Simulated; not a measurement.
# LaBAl2Ru2, PBE: a self-consistent calculation at fixed positions

Program: an electronic-structure code (development build), plane waves with its own PAW datasets. The cell is strained, with displaced atoms. It was generated, and needn't be a real material.

## Input

Lengths are in Å, energies in eV and positions fractional. Keys for the starting density, mixing and convergence are left out.

```yaml
crystal:
  lattice:
    - [4.159918, 0.012626, 0.005553]
    - [0.012626, 4.181811, -0.04428]
    - [0.007466, -0.059538, 5.632926]
  atoms:
    - { symbol: La, position: [0.010579, 0.988882, 0.488768] }
    - { symbol: B, position: [0.999084, 0.017367, 0.98808] }
    - { symbol: Al, position: [0.49059, 0.501771, 0.25476] }
    - { symbol: Al, position: [0.520842, 0.49045, 0.734536] }
    - { symbol: Ru, position: [0.999528, 0.50671, 0.007534] }
    - { symbol: Ru, position: [0.498567, 0.997029, 0.004568] }
kpoints:
  mp_grid: { grid: [4, 4, 3], shift: [0.0, 0.5, 0.5] }
magnetization:
  spin_polarized: false
scf:
  occupations: { method: fermi_dirac }
  lower_state_search: "off"
hamiltonian:
  pseudopotentials: { kind: paw }
  xc: pbe
basis:
  ecutwfc: 420
```

## Result

- Free energy: -19241.9679 eV per cell, -3206.9947 eV per atom (its zero depends on the PAW datasets)
- Energy extrapolated to zero smearing: -19241.9264 eV per cell
- Valence electrons: 52
- k-points at the start of the run: 24
- Spin: not polarised

Electrons near each atom are the smooth valence density's integral over a sphere (radii in Å: La 1.40, B 1.15, Al 1.40, Ru 1.40). The spheres may overlap, only waves up to 11 Å⁻¹ are summed, and the values aren't ionic charges.

| Atom | Electrons |
|---|---|
| La 1 | 8.26 |
| B 2 | 3.19 |
| Al 3 | 2.52 |
| Al 4 | 2.36 |
| Ru 5 | 15.52 |
| Ru 6 | 15.51 |

Long-wave Fourier components of the smooth valence density, as its integral over the cell times exp(-iG·r), in electrons:

| h k l | d, Å | Re | Im |
|---|---|---|---|
| 0 0 1 | 5.632 | 21.7 | -1.46 |
| 0 1 0 | 4.181 | 5.61 | 0.91 |
| 1 0 0 | 4.160 | 5.63 | -0.39 |
| 0 1 -1 | 3.392 | -3.23 | 0.14 |
| 1 0 1 | 3.350 | -3.25 | -0.14 |
| 1 0 -1 | 3.342 | -2.89 | 0.66 |
| 0 1 1 | 3.324 | -2.89 | 0.14 |
| 1 1 0 | 2.958 | -12.9 | -0.04 |
| 1 -1 0 | 2.940 | -12.9 | -0.76 |
| 0 0 2 | 2.816 | 21.9 | -0.76 |
| 1 1 -1 | 2.633 | -19.0 | -0.53 |
| 1 -1 1 | 2.624 | -18.8 | 0.73 |
| 1 1 1 | 2.605 | -18.6 | 0.45 |
| 1 -1 -1 | 2.588 | -18.5 | -0.26 |

This state isn't known to be the ground state.
